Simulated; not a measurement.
# Bi2Ca2Hg2, r2SCAN: a self-consistent calculation at fixed positions

Program: an electronic-structure code (development build), plane waves with its own PAW datasets. The cell is a known structure type with other elements put in, then strained and with its atoms displaced. It was generated, and needn't be a real material.

## Input

Lengths are in Å, energies in eV and positions fractional. Keys for the starting density, mixing and convergence are left out.

```yaml
crystal:
  lattice:
    - [4.989167, 0.057614, 0.078268]
    - [-2.444688, 4.203692, 0.021963]
    - [0.117458, 0.105874, 7.373114]
  atoms:
    - { symbol: Bi, position: [0.369747, 0.685238, 0.244318] }
    - { symbol: Bi, position: [0.643368, 0.325405, 0.763676] }
    - { symbol: Ca, position: [0.030997, 0.017867, 0.00403] }
    - { symbol: Ca, position: [0.000434, 0.993016, 0.504726] }
    - { symbol: Hg, position: [0.350173, 0.674568, 0.749073] }
    - { symbol: Hg, position: [0.683886, 0.367477, 0.237085] }
kpoints:
  mp_grid: { grid: [4, 4, 3], shift: [0.0, 0.0, 0.5] }
magnetization:
  spin_polarized: false
scf:
  occupations: { method: fermi_dirac }
  lower_state_search: "off"
hamiltonian:
  pseudopotentials: { kind: paw }
  xc: r2scan
basis:
  ecutwfc: 500
```

## Result

- Free energy: -56123.4984 eV per cell, -9353.9164 eV per atom (its zero depends on the PAW datasets)
- Energy extrapolated to zero smearing: -56123.4717 eV per cell
- Valence electrons: 90
- k-points at the start of the run: 26
- Spin: not polarised

Electrons near each atom are the smooth valence density's integral over a sphere (radii in Å: Bi 1.40, Ca 1.40, Hg 1.40). The spheres may overlap, only waves up to 11 Å⁻¹ are summed, and the values aren't ionic charges.

| Atom | Electrons |
|---|---|
| Bi 1 | 13.04 |
| Bi 2 | 13.05 |
| Ca 3 | 8.43 |
| Ca 4 | 8.38 |
| Hg 5 | 18.75 |
| Hg 6 | 18.75 |

Long-wave Fourier components of the smooth valence density, as its integral over the cell times exp(-iG·r), in electrons:

| h k l | d, Å | Re | Im |
|---|---|---|---|
| 0 0 1 | 7.368 | 3.00 | 0.06 |
| 1 0 0 | 4.339 | -15.6 | 0.85 |
| 1 -1 0 | 4.254 | -8.00 | -1.19 |
| 0 1 0 | 4.230 | -12.7 | 2.16 |
| 1 0 1 | 3.809 | 9.14 | -1.79 |
| 0 1 1 | 3.714 | -7.47 | 0.17 |
| 1 -1 1 | 3.704 | -9.48 | -2.60 |
| 0 0 2 | 3.684 | -34.9 | -2.27 |
| 1 0 -1 | 3.673 | -11.6 | 2.33 |
| 1 -1 -1 | 3.664 | 7.65 | -1.05 |
| 0 1 -1 | 3.625 | 4.95 | -4.90 |
| 1 0 2 | 2.868 | 32.3 | -2.68 |
| 0 1 2 | 2.818 | 30.2 | -2.13 |
| 1 -1 2 | 2.802 | 26.3 | -0.74 |

This state isn't known to be the ground state.
